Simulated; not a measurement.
# Cd2As2Ca, PBE: a self-consistent calculation at fixed positions

Program: an electronic-structure code (development build), plane waves with its own PAW datasets. The cell is a known structure type with other elements put in, at an estimated volume. It was generated, and needn't be a real material.

## Input

Lengths are in Å, energies in eV and positions fractional. Keys for the starting density, mixing and convergence are left out.

```yaml
crystal:
  lattice:
    - [2.236725, 3.874119, 0.0]
    - [-2.236725, 3.874119, 0.0]
    - [0.0, 0.0, 7.31013]
  atoms:
    - { symbol: Cd, position: [0.3333, 0.3334, 0.6297], spin: 0.2 }
    - { symbol: Cd, position: [0.6667, 0.6666, 0.3703], spin: 0.2 }
    - { symbol: As, position: [0.3333, 0.3334, 0.2387], spin: 0.2 }
    - { symbol: As, position: [0.6667, 0.6666, 0.7613], spin: 0.2 }
    - { symbol: Ca, position: [0.0, 0.0, 0.0], spin: 0.2 }
kpoints:
  mp_grid: { grid: [5, 5, 3], shift: [0.0, 0.0, 0.0] }
magnetization:
  spin_polarized: true
scf:
  occupations: { method: fermi_dirac, width: 0.0287 }
hamiltonian:
  pseudopotentials: { kind: paw }
  xc: pbe
basis:
  ecutwfc: 420
total_charge: -1.0
```

## Result

- Free energy: -28030.1457 eV per cell, -5606.0291 eV per atom (its zero depends on the PAW datasets)
- Energy extrapolated to zero smearing: -28030.1418 eV per cell
- Valence electrons: 81
- k-points at the start of the run: 24
- Spin: collinear, with every site's spin moment under 0.01 μB

Electrons near each atom are the smooth valence density's integral over a sphere (radii in Å: Cd 1.40, As 1.40, Ca 1.40). The spheres may overlap, only waves up to 11 Å⁻¹ are summed, and the values aren't ionic charges.

| Atom | Electrons |
|---|---|
| Cd 1 | 18.81 |
| Cd 2 | 18.81 |
| As 3 | 14.16 |
| As 4 | 14.16 |
| Ca 5 | 8.49 |

Long-wave Fourier components of the smooth valence density, as its integral over the cell times exp(-iG·r), in electrons:

| h k l | d, Å | Re | Im |
|---|---|---|---|
| 0 0 1 | 7.310 | -14.6 | 0.00 |
| 0 1 0 | 3.874 | -20.5 | 0.00 |
| 1 0 0 | 3.874 | -20.4 | 0.00 |
| 1 1 0 | 3.874 | -20.4 | 0.00 |
| 0 0 2 | 3.655 | -17.8 | 0.00 |
| 0 1 1 | 3.423 | 14.8 | 0.00 |
| 0 1 -1 | 3.423 | 15.9 | 0.00 |
| 1 0 1 | 3.423 | 14.8 | 0.00 |
| 1 0 -1 | 3.423 | 15.9 | 0.00 |
| 1 1 1 | 3.423 | 15.9 | 0.00 |
| 1 1 -1 | 3.423 | 14.8 | 0.00 |
| 0 1 2 | 2.659 | -8.64 | 0.00 |
| 0 1 -2 | 2.659 | 38.4 | 0.00 |
| 1 0 2 | 2.659 | -8.66 | 0.00 |

This state isn't known to be the ground state.
